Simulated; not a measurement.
# Cu4Si2Zr3, PBE: a self-consistent calculation at fixed positions

Program: an electronic-structure code (development build), plane waves with its own PAW datasets. The cell is strained, with displaced atoms. It was generated, and needn't be a real material.

## Input

Lengths are in Å, energies in eV and positions fractional. Keys for the starting density, mixing and convergence are left out.

```yaml
crystal:
  lattice:
    - [3.330259, 5.692222, 0.108151]
    - [-2.950116, 5.472746, 0.225423]
    - [-0.073249, 0.120293, 4.02644]
  atoms:
    - { symbol: Cu, position: [0.006744, 4.0e-06, 0.500061] }
    - { symbol: Cu, position: [0.250635, 0.760635, 0.999961] }
    - { symbol: Cu, position: [0.750083, 0.999408, 0.994577] }
    - { symbol: Cu, position: [0.987923, 0.258252, 0.003295] }
    - { symbol: Si, position: [0.337764, 0.337409, 0.012614] }
    - { symbol: Si, position: [0.655074, 0.6643, 0.994655] }
    - { symbol: Zr, position: [0.568406, 0.432236, 0.503193] }
    - { symbol: Zr, position: [0.416822, 0.999698, 0.492935] }
    - { symbol: Zr, position: [0.989688, 0.594886, 0.502716] }
kpoints:
  mp_grid: { grid: [3, 4, 5], shift: [0.0, 0.5, 0.0] }
magnetization:
  spin_polarized: false
scf:
  occupations: { method: fermi_dirac }
  lower_state_search: "off"
hamiltonian:
  pseudopotentials: { kind: paw }
  xc: pbe
basis:
  ecutwfc: 420
```

## Result

- Free energy: -40328.1549 eV per cell, -4480.9061 eV per atom (its zero depends on the PAW datasets)
- Energy extrapolated to zero smearing: -40328.0920 eV per cell
- Valence electrons: 120
- k-points at the start of the run: 30
- Spin: not polarised

Electrons near each atom are the smooth valence density's integral over a sphere (radii in Å: Cu 1.40, Si 1.40, Zr 1.40). The spheres may overlap, only waves up to 11 Å⁻¹ are summed, and the values aren't ionic charges.

| Atom | Electrons |
|---|---|
| Cu 1 | 18.81 |
| Cu 2 | 18.84 |
| Cu 3 | 18.72 |
| Cu 4 | 18.76 |
| Si 5 | 3.68 |
| Si 6 | 3.76 |
| Zr 7 | 10.09 |
| Zr 8 | 10.13 |
| Zr 9 | 10.05 |

Long-wave Fourier components of the smooth valence density, as its integral over the cell times exp(-iG·r), in electrons:

| h k l | d, Å | Re | Im |
|---|---|---|---|
| 1 0 0 | 5.632 | 24.3 | 0.35 |
| 1 1 0 | 5.564 | 25.8 | -2.00 |
| 0 1 0 | 5.302 | 25.2 | 1.47 |
| 0 0 1 | 4.019 | 12.9 | 0.07 |
| 1 1 1 | 3.358 | 2.97 | -0.14 |
| 0 1 1 | 3.305 | 3.10 | -0.88 |
| 2 1 0 | 3.296 | -5.33 | -20.1 |
| 1 0 -1 | 3.279 | 4.33 | 1.89 |
| 1 0 1 | 3.264 | 2.64 | 1.84 |
| 1 1 -1 | 3.167 | 4.60 | -0.77 |
| 1 -1 0 | 3.133 | -5.49 | 16.6 |
| 0 1 -1 | 3.110 | 3.93 | -0.95 |
| 1 2 0 | 3.098 | -3.90 | 18.2 |
| 2 0 0 | 2.816 | 10.7 | 2.33 |

This state isn't known to be the ground state.
